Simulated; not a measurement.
# Li3SmBi2, a composed functional: a self-consistent calculation at fixed positions

Program: an electronic-structure code (development build), plane waves with its own PAW datasets. The cell is strained, with displaced atoms. It was generated, and needn't be a real material.

## Input

Lengths are in Å, energies in eV and positions fractional. Keys for the starting density, mixing and convergence are left out.

```yaml
crystal:
  lattice:
    - [2.31131, 3.925372, 0.014669]
    - [-2.344249, 3.944389, -0.035066]
    - [0.078919, -0.018687, 7.411]
  atoms:
    - { symbol: Li, position: [0.416047, 0.341289, 0.648084] }
    - { symbol: Li, position: [0.697164, 0.669293, 0.3037] }
    - { symbol: Li, position: [0.996801, 0.989146, 0.506482] }
    - { symbol: Sm, position: [0.974505, 0.004864, 0.9935] }
    - { symbol: Bi, position: [0.353079, 0.30667, 0.278184] }
    - { symbol: Bi, position: [0.603801, 0.677639, 0.755049] }
kpoints:
  mp_grid: { grid: [5, 5, 3], shift: [0.0, 0.0, 0.0] }
magnetization:
  spin_polarized: false
scf:
  occupations: { method: gaussian, width: 0.0351 }
  lower_state_search: "off"
hamiltonian:
  pseudopotentials: { kind: paw }
  xc: { exchange: rpw86, correlation: lyp }
basis:
  ecutwfc: 420
```

## Result

- Free energy: -33848.6273 eV per cell, -5641.4379 eV per atom (its zero depends on the PAW datasets)
- Energy extrapolated to zero smearing: -33848.6239 eV per cell
- Valence electrons: 55
- k-points at the start of the run: 38
- Spin: not polarised

Electrons near each atom are the smooth valence density's integral over a sphere (radii in Å: Li 1.40, Sm 1.40, Bi 1.40). The spheres may overlap, only waves up to 11 Å⁻¹ are summed, and the values aren't ionic charges.

| Atom | Electrons |
|---|---|
| Li 1 | 3.14 |
| Li 2 | 2.87 |
| Li 3 | 2.54 |
| Sm 4 | 13.70 |
| Bi 5 | 13.11 |
| Bi 6 | 13.14 |

Long-wave Fourier components of the smooth valence density, as its integral over the cell times exp(-iG·r), in electrons:

| h k l | d, Å | Re | Im |
|---|---|---|---|
| 0 0 1 | 7.410 | 7.00 | 0.51 |
| 0 1 0 | 4.021 | 2.66 | -0.52 |
| 1 0 0 | 3.992 | -4.14 | 0.77 |
| 1 1 0 | 3.935 | 4.00 | 0.75 |
| 0 0 2 | 3.705 | -8.78 | 3.97 |
| 0 1 -1 | 3.565 | 23.6 | 2.20 |
| 1 0 1 | 3.538 | -0.59 | 0.85 |
| 0 1 1 | 3.503 | -4.53 | 1.44 |
| 1 0 -1 | 3.491 | 20.1 | 5.17 |
| 1 1 -1 | 3.482 | -4.63 | -6.21 |
| 1 1 1 | 3.468 | 22.5 | 3.65 |
| 0 1 -2 | 2.753 | 16.6 | -0.89 |
| 1 0 2 | 2.737 | 19.7 | 1.02 |
| 1 1 -2 | 2.704 | 14.3 | 4.71 |

This state isn't known to be the ground state.
